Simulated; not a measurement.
# Cs4Gd4Mn4Se12, PBE: a self-consistent calculation at fixed positions

Program: an electronic-structure code (development build), plane waves with its own PAW datasets. The cell is a slab in vacuum. It was generated, and needn't be a real material.

## Input

Lengths are in Å, energies in eV and positions fractional. Keys for the starting density, mixing and convergence are left out.

```yaml
crystal:
  lattice:
    - [7.87862, 0.0, 0.0]
    - [1.028893, -4.146265, 0.0]
    - [0.0, 0.0, 29.81557]
  atoms:
    - { symbol: Cs, position: [0.50318, 0.661834, 0.344449] }
    - { symbol: Cs, position: [0.445996, 0.650521, 0.714373] }
    - { symbol: Cs, position: [0.426792, 0.263965, 0.149883] }
    - { symbol: Cs, position: [0.444983, 0.154688, 0.524056] }
    - { symbol: Gd, position: [0.971701, 0.014508, 0.055342] }
    - { symbol: Gd, position: [0.965923, 0.926135, 0.433796] }
    - { symbol: Gd, position: [0.981445, 0.925412, 0.240304] }
    - { symbol: Gd, position: [0.93414, 0.907802, 0.619504] }
    - { symbol: Mn, position: [0.046097, 0.411295, 0.335557] }
    - { symbol: Mn, position: [0.024392, 0.316031, 0.703925] }
    - { symbol: Mn, position: [0.905853, 0.534012, 0.158406] }
    - { symbol: Mn, position: [0.841459, 0.485958, 0.521968] }
    - { symbol: Se, position: [0.265914, 0.358707, 0.035818] }
    - { symbol: Se, position: [0.184526, 0.35313, 0.407116] }
    - { symbol: Se, position: [0.713591, 0.602467, 0.230138] }
    - { symbol: Se, position: [0.701181, 0.531877, 0.594324] }
    - { symbol: Se, position: [0.748043, 0.651656, 0.076387] }
    - { symbol: Se, position: [0.67255, 0.493298, 0.444607] }
    - { symbol: Se, position: [0.214836, 0.335228, 0.267584] }
    - { symbol: Se, position: [0.13709, 0.314552, 0.638104] }
    - { symbol: Se, position: [0.872324, 0.016044, 0.327189] }
    - { symbol: Se, position: [0.835166, 0.959197, 0.70672] }
    - { symbol: Se, position: [0.121838, 0.913846, 0.146877] }
    - { symbol: Se, position: [0.051742, 0.834382, 0.517945] }
kpoints:
  mp_grid: { grid: [3, 4, 1], shift: [0.0, 0.0, 0.0] }
magnetization:
  spin_polarized: false
scf:
  occupations: { method: fermi_dirac }
  lower_state_search: "off"
hamiltonian:
  pseudopotentials: { kind: paw }
  xc: pbe
basis:
  ecutwfc: 420
```

## Result

- Free energy: -141225.9924 eV per cell, -5884.4163 eV per atom (its zero depends on the PAW datasets)
- Energy extrapolated to zero smearing: -141224.0275 eV per cell
- Valence electrons: 360
- k-points at the start of the run: 7
- Spin: not polarised

Electrons near each atom are the smooth valence density's integral over a sphere (radii in Å: Cs 1.40, Gd 1.40, Mn 1.40, Se 1.40). The spheres may overlap, only waves up to 11 Å⁻¹ are summed, and the values aren't ionic charges.

| Atom | Electrons |
|---|---|
| Cs 1 | 6.71 |
| Cs 2 | 6.68 |
| Cs 3 | 6.73 |
| Cs 4 | 6.70 |
| Gd 5 | 15.77 |
| Gd 6 | 15.88 |
| Gd 7 | 15.87 |
| Gd 8 | 15.97 |
| Mn 9 | 14.41 |
| Mn 10 | 14.49 |
| Mn 11 | 14.03 |
| Mn 12 | 14.19 |
| Se 13 | 14.78 |
| Se 14 | 15.11 |
| Se 15 | 14.96 |
| Se 16 | 15.09 |
| Se 17 | 15.00 |
| Se 18 | 14.97 |
| Se 19 | 15.05 |
| Se 20 | 15.33 |
| Se 21 | 15.08 |
| Se 22 | 15.07 |
| Se 23 | 15.01 |
| Se 24 | 15.08 |

Long-wave Fourier components of the smooth valence density, as its integral over the cell times exp(-iG·r), in electrons:

| h k l | d, Å | Re | Im |
|---|---|---|---|
| 0 0 1 | 29.816 | -80.4 | -77.9 |
| 0 0 2 | 14.908 | -4.43 | -76.4 |
| 0 0 3 | 9.938 | 29.3 | -24.8 |
| 1 0 0 | 7.647 | 127 | 31.0 |
| 0 0 4 | 7.454 | 1.49 | 2.45 |
| 1 0 1 | 7.407 | -36.7 | -47.4 |
| 1 0 -1 | 7.407 | -24.8 | 2.79 |
| 1 0 2 | 6.804 | 6.40 | -26.1 |
| 1 0 -2 | 6.804 | -31.5 | 33.4 |
| 1 0 3 | 6.061 | 13.8 | -22.9 |
| 1 0 -3 | 6.061 | 27.1 | -12.0 |
| 0 0 5 | 5.963 | -20.8 | -35.3 |
| 1 0 4 | 5.338 | -6.27 | 10.7 |
| 1 0 -4 | 5.338 | -11.2 | -1.19 |

This state isn't known to be the ground state.
